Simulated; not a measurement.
# Mo10B4Si2, a composed functional: a self-consistent calculation at fixed positions

Program: an electronic-structure code (development build), plane waves with its own PAW datasets. The cell is a slab in vacuum. It was generated, and needn't be a real material.

## Input

Lengths are in Å, energies in eV and positions fractional. Keys for the starting density, mixing and convergence are left out.

```yaml
crystal:
  lattice:
    - [6.098661, 0.0, 0.0]
    - [-3.084024, 6.38413, 0.0]
    - [0.0, 0.0, 22.18568936]
  atoms:
    - { symbol: Mo, position: [0.092722, 0.890203, 0.46801308] }
    - { symbol: Mo, position: [0.363302, 0.103189, 0.5974077] }
    - { symbol: Mo, position: [0.714078, 0.73763, 0.38312986] }
    - { symbol: Mo, position: [0.691346, 0.983176, 0.51079985] }
    - { symbol: Mo, position: [0.833314, 0.38143, 0.4539754] }
    - { symbol: Mo, position: [0.218972, 0.672762, 0.56408036] }
    - { symbol: Mo, position: [0.573738, 0.531802, 0.52006204] }
    - { symbol: Mo, position: [0.23727, 0.304252, 0.4005592] }
    - { symbol: Mo, position: [0.099935, 0.262111, 0.5091478] }
    - { symbol: Mo, position: [0.77158, 0.543543, 0.61687014] }
    - { symbol: B, position: [0.468887, 0.219023, 0.48158685] }
    - { symbol: B, position: [0.36685, 0.431834, 0.59242394] }
    - { symbol: B, position: [0.843833, 0.31969, 0.54425579] }
    - { symbol: B, position: [0.951331, 0.065003, 0.42035931] }
    - { symbol: Si, position: [0.890534, 0.883317, 0.57006055] }
    - { symbol: Si, position: [0.346096, 0.661264, 0.45874772] }
kpoints:
  mp_grid: { grid: [4, 3, 1], shift: [0.5, 0.0, 0.0] }
magnetization:
  spin_polarized: false
scf:
  occupations: { method: cold, width: 0.1255 }
  lower_state_search: "off"
hamiltonian:
  pseudopotentials: { kind: paw }
  xc:
    exchange: { pbe: { weight: 1.0, kappa: 1.238, mu: 0.2429 } }
    correlation: pbe
efield:
  axis: 3
  dipole_correction: true
basis:
  ecutwfc: 420
```

## Result

- Free energy: -51671.1719 eV per cell, -3229.4482 eV per atom (its zero depends on the PAW datasets)
- Energy extrapolated to zero smearing: -51671.1652 eV per cell
- Valence electrons: 160
- k-points at the start of the run: 6
- Spin: not polarised

Electrons near each atom are the smooth valence density's integral over a sphere (radii in Å: Mo 1.40, B 1.15, Si 1.40). The spheres may overlap, only waves up to 11 Å⁻¹ are summed, and the values aren't ionic charges.

| Atom | Electrons |
|---|---|
| Mo 1 | 12.71 |
| Mo 2 | 12.36 |
| Mo 3 | 12.35 |
| Mo 4 | 13.14 |
| Mo 5 | 12.94 |
| Mo 6 | 12.60 |
| Mo 7 | 13.29 |
| Mo 8 | 12.84 |
| Mo 9 | 13.49 |
| Mo 10 | 12.74 |
| B 11 | 2.91 |
| B 12 | 3.02 |
| B 13 | 3.22 |
| B 14 | 3.37 |
| Si 15 | 4.13 |
| Si 16 | 3.79 |

Long-wave Fourier components of the smooth valence density, as its integral over the cell times exp(-iG·r), in electrons:

| h k l | d, Å | Re | Im |
|---|---|---|---|
| 0 0 1 | 22.186 | -142 | 3.40 |
| 0 0 2 | 11.093 | 97.0 | -5.72 |
| 0 0 3 | 7.395 | -44.7 | 6.37 |
| 0 1 0 | 6.384 | -12.8 | -3.90 |
| 0 1 1 | 6.135 | 8.66 | 1.91 |
| 0 1 -1 | 6.135 | 10.9 | 7.76 |
| 0 0 4 | 5.546 | 5.44 | -5.38 |
| 0 1 2 | 5.533 | 0.69 | -2.57 |
| 0 1 -2 | 5.533 | -5.70 | -11.0 |
| 1 -1 0 | 5.515 | 21.5 | -6.52 |
| 1 0 0 | 5.492 | 5.27 | 3.79 |
| 1 -1 1 | 5.352 | -3.83 | -8.69 |
| 1 -1 -1 | 5.352 | -29.5 | 15.2 |
| 1 0 1 | 5.331 | -3.25 | -8.22 |

This state isn't known to be the ground state.
